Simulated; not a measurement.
# Br4Be2SrO6GeTe, a composed functional: a self-consistent calculation at fixed positions

Program: an electronic-structure code (development build), plane waves with its own PAW datasets. The cell is a stack of two films. It was generated, and needn't be a real material.

## Input

Lengths are in Å, energies in eV and positions fractional. Keys for the starting density, mixing and convergence are left out.

```yaml
crystal:
  lattice:
    - [6.802426, -0.014686, 0.006161]
    - [-2.007472, 4.760358, 0.037935]
    - [0.008012, 0.073608, 8.995443]
  atoms:
    - { symbol: Br, position: [0.759247, 0.837911, 0.462909] }
    - { symbol: Br, position: [0.211039, 0.572619, 0.356875] }
    - { symbol: Br, position: [0.95997, 0.940671, 0.058973] }
    - { symbol: Br, position: [0.575265, 0.254663, 0.237668] }
    - { symbol: Be, position: [0.485856, 0.957633, 0.413477] }
    - { symbol: Be, position: [0.481187, 0.454838, 0.405825] }
    - { symbol: Sr, position: [0.626448, 0.806842, 0.777682] }
    - { symbol: O, position: [0.959766, 0.171394, 0.755752] }
    - { symbol: O, position: [0.05847, 0.71181, 0.662523] }
    - { symbol: O, position: [0.823568, 0.529668, 0.899965] }
    - { symbol: O, position: [0.188066, 0.894068, 0.906618] }
    - { symbol: O, position: [0.280227, 0.449697, 0.807415] }
    - { symbol: O, position: [0.435632, 0.086663, 0.657715] }
    - { symbol: Ge, position: [0.062013, 0.519237, 0.845051] }
    - { symbol: Te, position: [0.188532, 0.089174, 0.71688] }
kpoints:
  mp_grid: { grid: [3, 4, 2], shift: [0.5, 0.0, 0.0] }
magnetization:
  spin_polarized: false
scf:
  occupations: { method: fermi_dirac }
  lower_state_search: "off"
hamiltonian:
  pseudopotentials: { kind: paw }
  xc: { exchange: rpbe, correlation: pbe }
basis:
  ecutwfc: 420
```

## Result

- Free energy: -29596.8040 eV per cell, -1973.1203 eV per atom (its zero depends on the PAW datasets)
- Energy extrapolated to zero smearing: -29596.7238 eV per cell
- Valence electrons: 108
- k-points at the start of the run: 14
- Spin: not polarised

Electrons near each atom are the smooth valence density's integral over a sphere (radii in Å: Br 1.40, Be 1.31, Sr 1.40, O 0.95, Ge 1.40, Te 1.40). The spheres may overlap, only waves up to 11 Å⁻¹ are summed, and the values aren't ionic charges.

| Atom | Electrons |
|---|---|
| Br 1 | 6.19 |
| Br 2 | 6.14 |
| Br 3 | 6.06 |
| Br 4 | 6.20 |
| Be 5 | 2.02 |
| Be 6 | 2.06 |
| Sr 7 | 8.12 |
| O 8 | 5.95 |
| O 9 | 5.82 |
| O 10 | 5.70 |
| O 11 | 5.76 |
| O 12 | 5.97 |
| O 13 | 5.79 |
| Ge 14 | 15.18 |
| Te 15 | 15.78 |

Long-wave Fourier components of the smooth valence density, as its integral over the cell times exp(-iG·r), in electrons:

| h k l | d, Å | Re | Im |
|---|---|---|---|
| 0 0 1 | 8.995 | 5.12 | 45.2 |
| 1 0 0 | 6.262 | 19.8 | -16.2 |
| 1 0 1 | 5.159 | 30.2 | 19.6 |
| 1 0 -1 | 5.120 | -3.87 | -18.0 |
| 1 -1 0 | 4.795 | 0.41 | -6.15 |
| 0 1 0 | 4.755 | 3.56 | 4.90 |
| 0 0 2 | 4.497 | -28.8 | 16.6 |
| 1 -1 -1 | 4.250 | -4.61 | -4.29 |
| 0 1 1 | 4.233 | -8.69 | 4.36 |
| 1 -1 1 | 4.213 | -2.42 | -1.55 |
| 0 1 -1 | 4.176 | -7.26 | -2.75 |
| 1 0 2 | 3.667 | -0.10 | 20.5 |
| 1 0 -2 | 3.639 | -1.76 | 6.38 |
| 1 -1 -2 | 3.298 | 11.5 | 6.00 |

This state isn't known to be the ground state.
